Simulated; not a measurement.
# Br4S4, LDA: a self-consistent calculation at fixed positions

Program: an electronic-structure code (development build), plane waves with its own PAW datasets. The cell matches entry 7222753 of the Crystallography Open Database, at 1.015 times its volume per atom.

## Input

Lengths are in Å, energies in eV and positions fractional. Keys for the starting density, mixing and convergence are left out.

```yaml
crystal:
  lattice:
    - [-13.558303, 0.0, 0.0]
    - [0.0, -3.411185, 2.635778]
    - [0.0, 3.411185, 2.635778]
  atoms:
    - { symbol: Br, position: [0.83814, 0.94333, 0.05667] }
    - { symbol: Br, position: [0.16186, 0.05667, 0.94333] }
    - { symbol: Br, position: [0.66186, 0.44333, 0.55667] }
    - { symbol: Br, position: [0.33814, 0.55667, 0.44333] }
    - { symbol: S, position: [0.9532, 0.1903, 0.4087] }
    - { symbol: S, position: [0.0468, 0.4087, 0.1903] }
    - { symbol: S, position: [0.5468, 0.6903, 0.9087] }
    - { symbol: S, position: [0.4532, 0.9087, 0.6903] }
kpoints:
  mp_grid: { grid: [2, 4, 4], shift: [0.5, 0.5, 0.5] }
magnetization:
  spin_polarized: false
scf:
  occupations: { method: fermi_dirac }
  lower_state_search: "off"
hamiltonian:
  pseudopotentials: { kind: paw }
  xc: lda
basis:
  ecutwfc: 420
```

## Result

- Free energy: -14253.2594 eV per cell, -1781.6574 eV per atom (its zero depends on the PAW datasets)
- Energy extrapolated to zero smearing: -14253.2594 eV per cell
- Valence electrons: 52
- k-points at the start of the run: 6
- Spin: not polarised

Electrons near each atom are the smooth valence density's integral over a sphere (radii in Å: Br 1.40, S 1.32). The spheres may overlap, only waves up to 11 Å⁻¹ are summed, and the values aren't ionic charges.

| Atom | Electrons |
|---|---|
| Br 1 | 6.03 |
| Br 2 | 6.03 |
| Br 3 | 6.03 |
| Br 4 | 6.03 |
| S 5 | 5.43 |
| S 6 | 5.43 |
| S 7 | 5.43 |
| S 8 | 5.43 |

Long-wave Fourier components of the smooth valence density, as its integral over the cell times exp(-iG·r), in electrons:

| h k l | d, Å | Re | Im |
|---|---|---|---|
| 2 0 0 | 6.779 | 6.21 | 0.00 |
| 1 0 1 | 3.987 | 4.88 | -10.1 |
| 1 0 -1 | 3.987 | 4.88 | 10.1 |
| 1 1 0 | 3.987 | 4.88 | -10.1 |
| 1 -1 0 | 3.987 | 4.88 | 10.1 |
| 2 0 1 | 3.553 | 3.17 | -4.05 |
| 2 0 -1 | 3.553 | -3.17 | -4.05 |
| 2 1 0 | 3.553 | -3.17 | 4.05 |
| 2 -1 0 | 3.553 | 3.17 | 4.05 |
| 0 1 -1 | 3.411 | 12.7 | 0.00 |
| 4 0 0 | 3.390 | -3.60 | 0.00 |
| 1 1 -1 | 3.308 | -10.5 | 0.00 |
| 1 -1 1 | 3.308 | 10.5 | 0.00 |
| 3 0 1 | 3.065 | -12.4 | -4.82 |

This state isn't known to be the ground state.
